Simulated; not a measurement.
# Ga2Re6N2, LDA: a self-consistent calculation at fixed positions

Program: an electronic-structure code (development build), plane waves with its own PAW datasets. The cell is a known structure type with other elements put in, at an estimated volume. It was generated, and needn't be a real material.

## Input

Lengths are in Å, energies in eV and positions fractional. Keys for the starting density, mixing and convergence are left out.

```yaml
crystal:
  lattice:
    - [3.971045, 3.971045, 0.0]
    - [0.0, 3.971045, 3.971045]
    - [3.971045, 0.0, 3.971045]
  atoms:
    - { symbol: Ga, position: [0.0, 0.0, 0.0] }
    - { symbol: Ga, position: [0.5, 0.5, 0.5] }
    - { symbol: Re, position: [0.0, 0.5, 0.0] }
    - { symbol: Re, position: [0.5, 0.0, 0.5] }
    - { symbol: Re, position: [0.0, 0.0, 0.5] }
    - { symbol: Re, position: [0.5, 0.5, 0.0] }
    - { symbol: Re, position: [0.0, 0.5, 0.5] }
    - { symbol: Re, position: [0.5, 0.0, 0.0] }
    - { symbol: "N", position: [0.25, 0.25, 0.25] }
    - { symbol: "N", position: [0.75, 0.75, 0.75] }
kpoints:
  mp_grid: { grid: [4, 4, 4], shift: [0.0, 0.0, 0.0] }
magnetization:
  spin_polarized: true
  magnetic_field: -205.76
scf:
  occupations: { method: fermi_dirac }
hamiltonian:
  pseudopotentials: { kind: paw }
  xc: lda
basis:
  ecutwfc: 420
```

## Result

- Free energy: -71804.8726 eV per cell, -7180.4873 eV per atom (its zero depends on the PAW datasets)
- Energy extrapolated to zero smearing: -71804.7508 eV per cell
- Valence electrons: 126
- k-points at the start of the run: 8
- Spin: collinear
- Total spin moment of the cell: about -0.2 μB

Electrons near each atom are the smooth valence density's integral over a sphere (radii in Å: Ga 1.40, Re 1.40, N 1.02). The spheres may overlap, only waves up to 11 Å⁻¹ are summed, and the values aren't ionic charges. The spin moments are the program's own, from other spheres that don't overlap.

| Atom | Electrons | Spin moment, μB |
|---|---|---|
| Ga 1 | 12.34 | 0.00 |
| Ga 2 | 12.34 | 0.00 |
| Re 3 | 14.24 | -0.01 |
| Re 4 | 14.24 | -0.01 |
| Re 5 | 14.24 | -0.01 |
| Re 6 | 14.24 | -0.01 |
| Re 7 | 14.24 | -0.01 |
| Re 8 | 14.24 | -0.01 |
| N 9 | 5.63 | 0.00 |
| N 10 | 5.63 | 0.00 |

Long-wave Fourier components of the smooth valence density, as its integral over the cell times exp(-iG·r), in electrons:

| h k l | d, Å | Re | Im |
|---|---|---|---|
| 0 1 1 | 3.971 | -7.88 | 0.00 |
| 1 0 1 | 3.971 | -7.88 | 0.00 |
| 1 1 0 | 3.971 | -7.88 | 0.00 |
| 0 1 -1 | 2.808 | 8.26 | 0.00 |
| 1 0 -1 | 2.808 | 8.26 | 0.00 |
| 1 1 2 | 2.808 | 8.26 | 0.00 |
| 1 2 1 | 2.808 | 8.26 | 0.00 |
| 1 -1 0 | 2.808 | 8.26 | 0.00 |
| 2 1 1 | 2.808 | 8.26 | 0.00 |
| 0 0 2 | 2.293 | 44.8 | 0.00 |
| 0 2 0 | 2.293 | 44.8 | 0.00 |
| 2 0 0 | 2.293 | 44.8 | 0.00 |
| 2 2 2 | 2.293 | 44.8 | 0.00 |
| 0 2 2 | 1.986 | 44.8 | 0.00 |

This state isn't known to be the ground state.
